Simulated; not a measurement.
# Se8Sr4Ge2, PBE: a self-consistent calculation at fixed positions

Program: an electronic-structure code (development build), plane waves with its own PAW datasets. The cell is strained, with displaced atoms. It was generated, and needn't be a real material.

## Input

Lengths are in Å, energies in eV and positions fractional. Keys for the starting density, mixing and convergence are left out.

```yaml
crystal:
  lattice:
    - [-10.207613, -0.045236, 0.359997]
    - [-0.152901, -5.227976, 3.604573]
    - [-0.106525, 5.241116, 3.623267]
  atoms:
    - { symbol: Se, position: [0.451831, 0.199662, 0.597792] }
    - { symbol: Se, position: [0.597491, 0.619366, 0.140525] }
    - { symbol: Se, position: [0.059964, 0.15901, 0.555136] }
    - { symbol: Se, position: [0.919081, 0.615763, 0.102052] }
    - { symbol: Sr, position: [0.766628, 0.38754, 0.758352] }
    - { symbol: Sr, position: [0.25061, 0.725262, 0.344344] }
    - { symbol: Se, position: [0.727651, 0.85232, 0.75955] }
    - { symbol: Se, position: [0.262937, 0.673087, 0.872013] }
    - { symbol: Ge, position: [0.763154, 0.756721, 0.329321] }
    - { symbol: Ge, position: [0.24183, 0.317724, 0.7144] }
    - { symbol: Se, position: [0.749104, 0.110519, 0.219784] }
    - { symbol: Se, position: [0.267916, 0.253332, 0.059978] }
    - { symbol: Sr, position: [0.000301, 0.044479, 0.913698] }
    - { symbol: Sr, position: [0.510803, 0.987218, 0.972967] }
kpoints:
  mp_grid: { grid: [2, 3, 3], shift: [0.5, 0.0, 0.5] }
magnetization:
  spin_polarized: false
scf:
  occupations: { method: fermi_dirac }
  lower_state_search: "off"
hamiltonian:
  pseudopotentials: { kind: paw }
  xc: pbe
basis:
  ecutwfc: 420
```

## Result

- Free energy: -66531.0374 eV per cell, -4752.2170 eV per atom (its zero depends on the PAW datasets)
- Energy extrapolated to zero smearing: -66531.0369 eV per cell
- Valence electrons: 196
- k-points at the start of the run: 9
- Spin: not polarised

Electrons near each atom are the smooth valence density's integral over a sphere (radii in Å: Se 1.40, Sr 1.40, Ge 1.40). The spheres may overlap, only waves up to 11 Å⁻¹ are summed, and the values aren't ionic charges.

| Atom | Electrons |
|---|---|
| Se 1 | 15.10 |
| Se 2 | 15.31 |
| Se 3 | 15.21 |
| Se 4 | 15.42 |
| Sr 5 | 8.11 |
| Sr 6 | 8.00 |
| Se 7 | 15.17 |
| Se 8 | 15.29 |
| Ge 9 | 13.56 |
| Ge 10 | 13.57 |
| Se 11 | 15.07 |
| Se 12 | 15.18 |
| Sr 13 | 8.10 |
| Sr 14 | 8.23 |

Long-wave Fourier components of the smooth valence density, as the integral over the cell of the density times exp(-iG·r), in electrons:

| h k l | d, Å | Re | Im |
|---|---|---|---|
| 1 0 0 | 10.188 | -2.15 | 6.68 |
| 0 0 1 | 5.952 | 24.3 | 6.44 |
| 0 1 0 | 5.929 | 7.21 | -3.69 |
| 1 1 0 | 5.272 | -32.7 | 10.7 |
| 1 0 1 | 5.263 | 25.6 | 0.63 |
| 0 1 -1 | 5.234 | -36.7 | 13.8 |
| 2 0 0 | 5.094 | -44.3 | -0.24 |
| 1 0 -1 | 5.023 | -30.5 | 2.25 |
| 1 -1 0 | 4.988 | 33.2 | 13.6 |
| 1 1 -1 | 4.673 | 0.45 | 5.10 |
| 1 -1 1 | 4.639 | -14.2 | 5.35 |
| 2 1 0 | 3.991 | 12.9 | -21.3 |
| 2 0 1 | 3.977 | -10.3 | 5.44 |
| 2 0 -1 | 3.772 | -11.3 | 5.97 |

This state isn't known to be the ground state.
